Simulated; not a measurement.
# O3Ba3ZrCd2Sb2F2, PBE: a self-consistent calculation at fixed positions

Program: an electronic-structure code (development build), plane waves with its own PAW datasets. The cell is a stack of two films. It was generated, and needn't be a real material.

## Input

Lengths are in Å, energies in eV and positions fractional. Keys for the starting density, mixing and convergence are left out.

```yaml
crystal:
  lattice:
    - [4.390602, -0.00692, -0.025995]
    - [-0.00692, 4.35466, 0.051823]
    - [-0.089552, 0.178527, 14.91655]
  atoms:
    - { symbol: O, position: [0.741232, 0.758057, 0.203785] }
    - { symbol: O, position: [0.214938, 0.724396, 0.067512] }
    - { symbol: O, position: [0.68088, 0.241232, 0.058117] }
    - { symbol: Ba, position: [0.221554, 0.212201, 0.187257] }
    - { symbol: Zr, position: [0.716499, 0.74725, 0.060506] }
    - { symbol: Ba, position: [0.146559, 0.406893, 0.469011] }
    - { symbol: Ba, position: [0.6116, 0.866576, 0.66284] }
    - { symbol: Cd, position: [0.130819, 0.898362, 0.913791] }
    - { symbol: Cd, position: [0.594188, 0.369836, 0.908269] }
    - { symbol: Sb, position: [0.13557, 0.383595, 0.790147] }
    - { symbol: Sb, position: [0.645155, 0.87012, 0.33984] }
    - { symbol: F, position: [0.138664, 0.89221, 0.562275] }
    - { symbol: F, position: [0.604046, 0.373529, 0.564371] }
kpoints:
  mp_grid: { grid: [4, 4, 2], shift: [0.0, 0.0, 0.5] }
magnetization:
  spin_polarized: false
scf:
  occupations: { method: methfessel_paxton, width: 0.2646 }
  lower_state_search: "off"
hamiltonian:
  pseudopotentials: { kind: paw }
  xc: pbe
basis:
  ecutwfc: 420
```

## Result

- Free energy: -54841.8959 eV per cell, -4218.6074 eV per atom (its zero depends on the PAW datasets)
- Energy extrapolated to zero smearing: -54841.9070 eV per cell
- Valence electrons: 144
- k-points at the start of the run: 16
- Spin: not polarised

Electrons near each atom are the smooth valence density's integral over a sphere (radii in Å: O 0.95, Ba 1.40, Zr 1.40, Cd 1.40, Sb 1.40, F 0.96). The spheres may overlap, only waves up to 11 Å⁻¹ are summed, and the values aren't ionic charges.

| Atom | Electrons |
|---|---|
| O 1 | 5.61 |
| O 2 | 5.64 |
| O 3 | 5.65 |
| Ba 4 | 7.38 |
| Zr 5 | 10.12 |
| Ba 6 | 7.41 |
| Ba 7 | 7.38 |
| Cd 8 | 18.80 |
| Cd 9 | 18.85 |
| Sb 10 | 13.27 |
| Sb 11 | 13.16 |
| F 12 | 6.71 |
| F 13 | 6.72 |

Long-wave Fourier components of the smooth valence density, as its integral over the cell times exp(-iG·r), in electrons:

| h k l | d, Å | Re | Im |
|---|---|---|---|
| 0 0 1 | 14.913 | 29.1 | 10.9 |
| 0 0 2 | 7.456 | 16.8 | 14.3 |
| 0 0 3 | 4.971 | -5.89 | 20.1 |
| 1 0 0 | 4.390 | -5.75 | 2.95 |
| 0 1 0 | 4.354 | 1.68 | 6.86 |
| 1 0 -1 | 4.225 | -14.6 | -6.54 |
| 0 1 1 | 4.206 | 12.8 | -10.7 |
| 1 0 1 | 4.198 | 16.9 | 7.42 |
| 0 1 -1 | 4.153 | -17.2 | 11.1 |
| 1 0 -2 | 3.803 | -7.64 | -1.04 |
| 0 1 2 | 3.799 | 6.07 | 1.15 |
| 1 0 2 | 3.764 | 3.60 | 1.90 |
| 0 0 4 | 3.728 | -17.5 | -5.71 |
| 0 1 -2 | 3.721 | -8.04 | 3.32 |

This state isn't known to be the ground state.
